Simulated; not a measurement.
# Au3Ga3Mg3, r2SCANh: a self-consistent calculation at fixed positions

Program: an electronic-structure code (development build), plane waves with its own PAW datasets. The cell is strained, with displaced atoms. It was generated, and needn't be a real material.

## Input

Lengths are in Å, energies in eV and positions fractional. Keys for the starting density, mixing and convergence are left out.

```yaml
crystal:
  lattice:
    - [7.166238, 0.011157, -0.045521]
    - [-3.573457, 6.211169, 0.024242]
    - [-0.020844, 0.000783, 3.281784]
  atoms:
    - { symbol: Au, position: [0.959406, 0.983965, 0.974601] }
    - { symbol: Au, position: [0.358118, 0.63727, 0.539804] }
    - { symbol: Au, position: [0.649286, 0.337664, 0.436232] }
    - { symbol: Ga, position: [0.333024, 0.033052, 0.493076] }
    - { symbol: Ga, position: [0.76145, 0.727719, 0.463757] }
    - { symbol: Ga, position: [0.025094, 0.338259, 0.525873] }
    - { symbol: Mg, position: [0.623747, 0.005446, 0.98902] }
    - { symbol: Mg, position: [0.400488, 0.387154, 0.019027] }
    - { symbol: Mg, position: [0.026799, 0.618789, 0.037331] }
kpoints:
  mp_grid: { grid: [2, 2, 4], shift: [0, 0, 0] }
magnetization:
  spin_polarized: false
scf:
  occupations: { method: fermi_dirac }
hamiltonian:
  pseudopotentials: { kind: paw }
  xc: r2scanh
basis:
  ecutwfc: 500
```

## Result

The hybrid ran on the mesh above. Its free energy and density were then corrected to a 3×3×6 mesh, by adding the change that an r2SCAN run showed between the two meshes.

- Free energy: -56636.2481 eV per cell, -6292.9165 eV per atom (its zero depends on the PAW datasets)
- Valence electrons: 126
- k-points at the start of the run: 12
- Spin: not polarised

Electrons near each atom are the smooth valence density's integral over a sphere (radii in Å: Au 1.40, Ga 1.40, Mg 1.40). The spheres may overlap, only waves up to 11 Å⁻¹ are summed, and the values aren't ionic charges.

| Atom | Electrons |
|---|---|
| Au 1 | 18.14 |
| Au 2 | 18.21 |
| Au 3 | 18.31 |
| Ga 4 | 12.34 |
| Ga 5 | 12.59 |
| Ga 6 | 12.40 |
| Mg 7 | 9.20 |
| Mg 8 | 9.39 |
| Mg 9 | 9.13 |

Long-wave Fourier components of the smooth valence density, as its integral over the cell times exp(-iG·r), in electrons:

| h k l | d, Å | Re | Im |
|---|---|---|---|
| 1 0 0 | 6.217 | -2.51 | 3.96 |
| 0 1 0 | 6.217 | -3.79 | -0.70 |
| 1 -1 0 | 6.200 | 5.36 | 1.19 |
| 1 1 0 | 3.592 | 8.33 | 9.73 |
| 2 -1 0 | 3.583 | 17.7 | 14.2 |
| 1 -2 0 | 3.583 | 18.7 | -13.3 |
| 0 0 1 | 3.282 | -17.8 | -2.94 |
| 2 0 0 | 3.108 | 8.51 | 10.0 |
| 0 2 0 | 3.108 | 8.85 | 2.78 |
| 2 -2 0 | 3.100 | -3.40 | 1.03 |
| 1 0 -1 | 2.915 | 9.13 | 0.33 |
| 1 -1 -1 | 2.914 | 21.5 | 2.52 |
| 0 1 1 | 2.903 | 15.3 | 6.05 |
| 0 1 -1 | 2.901 | 20.1 | -1.48 |

This state isn't known to be the ground state.
